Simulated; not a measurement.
# F8Li4Cs4, a composed functional: a self-consistent calculation at fixed positions

Program: an electronic-structure code (development build), plane waves with its own PAW datasets. The cell is a known structure type with other elements put in, at an estimated volume, with no exact symmetry. It was generated, and needn't be a real material.

## Input

Lengths are in Å, energies in eV and positions fractional. Keys for the starting density, mixing and convergence are left out.

```yaml
crystal:
  lattice:
    - [6.06140788, -0.2247913, -0.0846811]
    - [3.24838859, -5.71832982, -0.18786799]
    - [0.23187388, -0.20884295, -8.06461468]
  atoms:
    - { symbol: F, position: [0.656607, 0.679266, 0.745543] }
    - { symbol: F, position: [0.347398, 0.330604, 0.244709] }
    - { symbol: Li, position: [0.453756, 0.585714, 0.641126] }
    - { symbol: Li, position: [0.961814, 0.580315, 0.861277] }
    - { symbol: Li, position: [0.538874, 0.41437, 0.362917] }
    - { symbol: Li, position: [0.03642, 0.429744, 0.139026] }
    - { symbol: Cs, position: [0.660226, 0.182565, 0.922843] }
    - { symbol: Cs, position: [0.168093, 0.176411, 0.571544] }
    - { symbol: Cs, position: [0.346673, 0.819837, 0.068857] }
    - { symbol: Cs, position: [0.847106, 0.819801, 0.419904] }
    - { symbol: F, position: [0.157696, 0.70238, 0.749155] }
    - { symbol: F, position: [0.845302, 0.306528, 0.246997] }
    - { symbol: F, position: [0.591619, 0.297243, 0.575476] }
    - { symbol: F, position: [0.114937, 0.290644, 0.925053] }
    - { symbol: F, position: [0.407063, 0.703321, 0.4211] }
    - { symbol: F, position: [0.892085, 0.699705, 0.076371] }
kpoints:
  mp_grid: { grid: [4, 3, 3], shift: [0.5, 0.0, 0.0] }
magnetization:
  spin_polarized: false
scf:
  occupations: { method: methfessel_paxton, width: 0.03 }
  lower_state_search: "off"
hamiltonian:
  pseudopotentials: { kind: paw }
  xc: { exchange: { rpw86: 0.59, slater: 0.41 }, correlation: pbe }
basis:
  ecutwfc: 420
```

## Result

- Free energy: -29692.6911 eV per cell, -1855.7932 eV per atom (its zero depends on the PAW datasets)
- Energy extrapolated to zero smearing: -29692.6911 eV per cell
- Valence electrons: 104
- k-points at the start of the run: 18
- Spin: not polarised

Electrons near each atom are the smooth valence density's integral over a sphere (radii in Å: F 0.96, Li 1.40, Cs 1.40). The spheres may overlap, only waves up to 11 Å⁻¹ are summed, and the values aren't ionic charges.

| Atom | Electrons |
|---|---|
| F 1 | 6.67 |
| F 2 | 6.68 |
| Li 3 | 4.84 |
| Li 4 | 4.61 |
| Li 5 | 4.87 |
| Li 6 | 5.23 |
| Cs 7 | 6.68 |
| Cs 8 | 6.67 |
| Cs 9 | 6.68 |
| Cs 10 | 6.67 |
| F 11 | 6.68 |
| F 12 | 6.68 |
| F 13 | 6.72 |
| F 14 | 6.71 |
| F 15 | 6.71 |
| F 16 | 6.74 |

Long-wave Fourier components of the smooth valence density, as its integral over the cell times exp(-iG·r), in electrons:

| h k l | d, Å | Re | Im |
|---|---|---|---|
| 0 0 1 | 8.053 | 0.32 | -0.17 |
| 0 1 0 | 5.589 | -15.9 | 0.36 |
| 1 1 0 | 5.489 | 0.86 | 0.16 |
| 1 0 0 | 5.159 | -1.27 | -0.49 |
| 0 1 1 | 4.702 | -7.04 | 0.65 |
| 1 1 1 | 4.669 | -13.0 | -0.10 |
| 0 1 -1 | 4.488 | 6.83 | -1.28 |
| 1 1 -1 | 4.413 | -14.7 | -0.40 |
| 1 0 1 | 4.366 | 14.7 | -0.38 |
| 1 0 -1 | 4.323 | 13.0 | 0.40 |
| 0 0 2 | 4.027 | -1.04 | -0.38 |
| 0 1 2 | 3.347 | 10.1 | 0.16 |
| 1 1 2 | 3.345 | -2.55 | 0.29 |
| 1 2 0 | 3.282 | 1.97 | -0.59 |

This state isn't known to be the ground state.
